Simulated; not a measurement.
# Ti4O6, a composed functional: a self-consistent calculation at fixed positions

Program: an electronic-structure code (development build), plane waves with its own PAW datasets. The cell is strained, with displaced atoms. It was generated, and needn't be a real material.

## Input

Lengths are in Å, energies in eV and positions fractional. Keys for the starting density, mixing and convergence are left out.

```yaml
crystal:
  lattice:
    - [5.46350669, 0.01700241, -0.02391127]
    - [3.00345551, 4.70424964, 0.06194518]
    - [2.97553499, 1.73980186, 4.27081066]
  atoms:
    - { symbol: Ti, position: [0.09553503, 0.09502653, 0.10725651], spin: 1.0 }
    - { symbol: Ti, position: [0.40639525, 0.3958339, 0.39266753], spin: 1.0 }
    - { symbol: Ti, position: [0.90496606, 0.88490779, 0.90486099], spin: 1.0 }
    - { symbol: Ti, position: [0.60884769, 0.57986655, 0.61166349], spin: 1.0 }
    - { symbol: O, position: [0.70471095, 0.80325407, 0.23828775] }
    - { symbol: O, position: [0.24767133, 0.70848292, 0.8128463] }
    - { symbol: O, position: [0.79898805, 0.22149468, 0.71852974] }
    - { symbol: O, position: [0.32990373, 0.16440067, 0.73709559] }
    - { symbol: O, position: [0.75383384, 0.30822601, 0.19104088] }
    - { symbol: O, position: [0.19261921, 0.7451075, 0.31352247] }
kpoints:
  mp_grid: { grid: [4, 4, 4], shift: [0.0, 0.0, 0.5] }
magnetization:
  spin_polarized: true
scf:
  occupations: { method: fermi_dirac }
hamiltonian:
  pseudopotentials: { kind: paw }
  xc: { exchange: r2scan, correlation: pbesol }
basis:
  ecutwfc: 500
```

## Result

- Free energy: -13441.6366 eV per cell, -1344.1637 eV per atom (its zero depends on the PAW datasets)
- Energy extrapolated to zero smearing: -13441.6230 eV per cell
- Valence electrons: 84
- k-points at the start of the run: 32
- Spin: collinear
- Total spin moment of the cell: about 0.0 μB

Electrons near each atom are the smooth valence density's integral over a sphere (radii in Å: Ti 1.40, O 0.95). The spheres may overlap, only waves up to 11 Å⁻¹ are summed, and the values aren't ionic charges. The spin moments are the program's own, from other spheres that don't overlap.

| Atom | Electrons | Spin moment, μB |
|---|---|---|
| Ti 1 | 14.74 | -0.08 |
| Ti 2 | 15.15 | 0.07 |
| Ti 3 | 16.25 | 0.07 |
| Ti 4 | 14.26 | -0.08 |
| O 5 | 6.38 | 0.00 |
| O 6 | 6.32 | 0.00 |
| O 7 | 6.44 | 0.00 |
| O 8 | 6.23 | 0.00 |
| O 9 | 6.35 | 0.00 |
| O 10 | 6.32 | 0.00 |

Long-wave Fourier components of the smooth valence density, as its integral over the cell times exp(-iG·r), in electrons:

| h k l | d, Å | Re | Im |
|---|---|---|---|
| 1 1 1 | 4.607 | 0.72 | -0.01 |
| 1 0 0 | 4.329 | 0.04 | 1.15 |
| 0 1 0 | 4.325 | 1.18 | 0.45 |
| 0 0 1 | 4.256 | 1.40 | -0.11 |
| 0 1 1 | 3.882 | 18.5 | 2.85 |
| 1 1 0 | 3.760 | 20.4 | 1.32 |
| 1 0 1 | 3.725 | 18.6 | -0.15 |
| 1 2 1 | 2.784 | -29.4 | -1.02 |
| 1 1 2 | 2.732 | -29.8 | 2.69 |
| 2 1 1 | 2.726 | -29.5 | -0.60 |
| 1 -1 0 | 2.645 | 16.4 | -3.47 |
| 1 0 -1 | 2.625 | 18.0 | 2.29 |
| 0 1 -1 | 2.574 | 16.9 | 0.42 |
| 1 2 2 | 2.400 | -0.58 | 1.23 |

This state isn't known to be the ground state.
